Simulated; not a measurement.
# Fe2In4Se8, r2SCAN: a self-consistent calculation at fixed positions

Program: an electronic-structure code (development build), plane waves with its own PAW datasets. The cell is a known structure type with other elements put in, then strained and with its atoms displaced. It was generated, and needn't be a real material.

## Input

Lengths are in Å, energies in eV and positions fractional. Keys for the starting density, mixing and convergence are left out.

```yaml
crystal:
  lattice:
    - [0.038016, 5.451091, 5.551946]
    - [5.400378, 0.032763, 5.557199]
    - [5.458557, 5.514523, -0.025416]
  atoms:
    - { symbol: Fe, position: [0.004612, 0.00091, 0.991867] }
    - { symbol: Fe, position: [0.246891, 0.257059, 0.250828] }
    - { symbol: In, position: [0.624588, 0.618001, 0.621962] }
    - { symbol: In, position: [0.127183, 0.620757, 0.622412] }
    - { symbol: In, position: [0.625413, 0.624988, 0.123662] }
    - { symbol: In, position: [0.619267, 0.127279, 0.614721] }
    - { symbol: Se, position: [0.386906, 0.378276, 0.381416] }
    - { symbol: Se, position: [0.411608, 0.855642, 0.868459] }
    - { symbol: Se, position: [0.39035, 0.374573, 0.854899] }
    - { symbol: Se, position: [0.863458, 0.399591, 0.8705] }
    - { symbol: Se, position: [0.844983, 0.386833, 0.378791] }
    - { symbol: Se, position: [0.853845, 0.870321, 0.868373] }
    - { symbol: Se, position: [0.382729, 0.851715, 0.38697] }
    - { symbol: Se, position: [0.869179, 0.861274, 0.402848] }
kpoints:
  mp_grid: { grid: [3, 3, 3], shift: [0.0, 0.0, 0.5] }
magnetization:
  spin_polarized: false
scf:
  occupations: { method: gaussian, width: 0.2509 }
  lower_state_search: "off"
hamiltonian:
  pseudopotentials: { kind: paw }
  xc: r2scan
basis:
  ecutwfc: 500
```

## Result

- Free energy: -75245.6426 eV per cell, -5374.6888 eV per atom (its zero depends on the PAW datasets)
- Energy extrapolated to zero smearing: -75245.4301 eV per cell
- Valence electrons: 212
- k-points at the start of the run: 14
- Spin: not polarised

Electrons near each atom are the smooth valence density's integral over a sphere (radii in Å: Fe 1.40, In 1.40, Se 1.40). The spheres may overlap, only waves up to 11 Å⁻¹ are summed, and the values aren't ionic charges.

| Atom | Electrons |
|---|---|
| Fe 1 | 15.17 |
| Fe 2 | 15.24 |
| In 3 | 11.57 |
| In 4 | 11.52 |
| In 5 | 11.60 |
| In 6 | 11.58 |
| Se 7 | 15.20 |
| Se 8 | 15.18 |
| Se 9 | 15.15 |
| Se 10 | 15.17 |
| Se 11 | 15.19 |
| Se 12 | 15.14 |
| Se 13 | 15.15 |
| Se 14 | 15.16 |

Long-wave Fourier components of the smooth valence density, as its integral over the cell times exp(-iG·r), in electrons:

| h k l | d, Å | Re | Im |
|---|---|---|---|
| 0 0 1 | 6.385 | -7.51 | 6.93 |
| 1 1 1 | 6.346 | -6.91 | -8.18 |
| 0 1 0 | 6.294 | -8.93 | 6.77 |
| 1 0 0 | 6.286 | -10.2 | 9.37 |
| 1 1 0 | 5.567 | -0.95 | -0.24 |
| 1 0 1 | 5.466 | -1.16 | 0.27 |
| 0 1 1 | 5.410 | -0.75 | 1.32 |
| 0 1 -1 | 3.911 | 26.7 | -1.81 |
| 2 1 1 | 3.889 | 27.5 | -2.32 |
| 1 0 -1 | 3.887 | 26.8 | 1.71 |
| 1 1 2 | 3.879 | 26.5 | 0.78 |
| 1 2 1 | 3.873 | 26.5 | -0.63 |
| 1 -1 0 | 3.811 | 27.0 | -0.54 |
| 1 1 -1 | 3.357 | 21.1 | -23.3 |

This state isn't known to be the ground state.
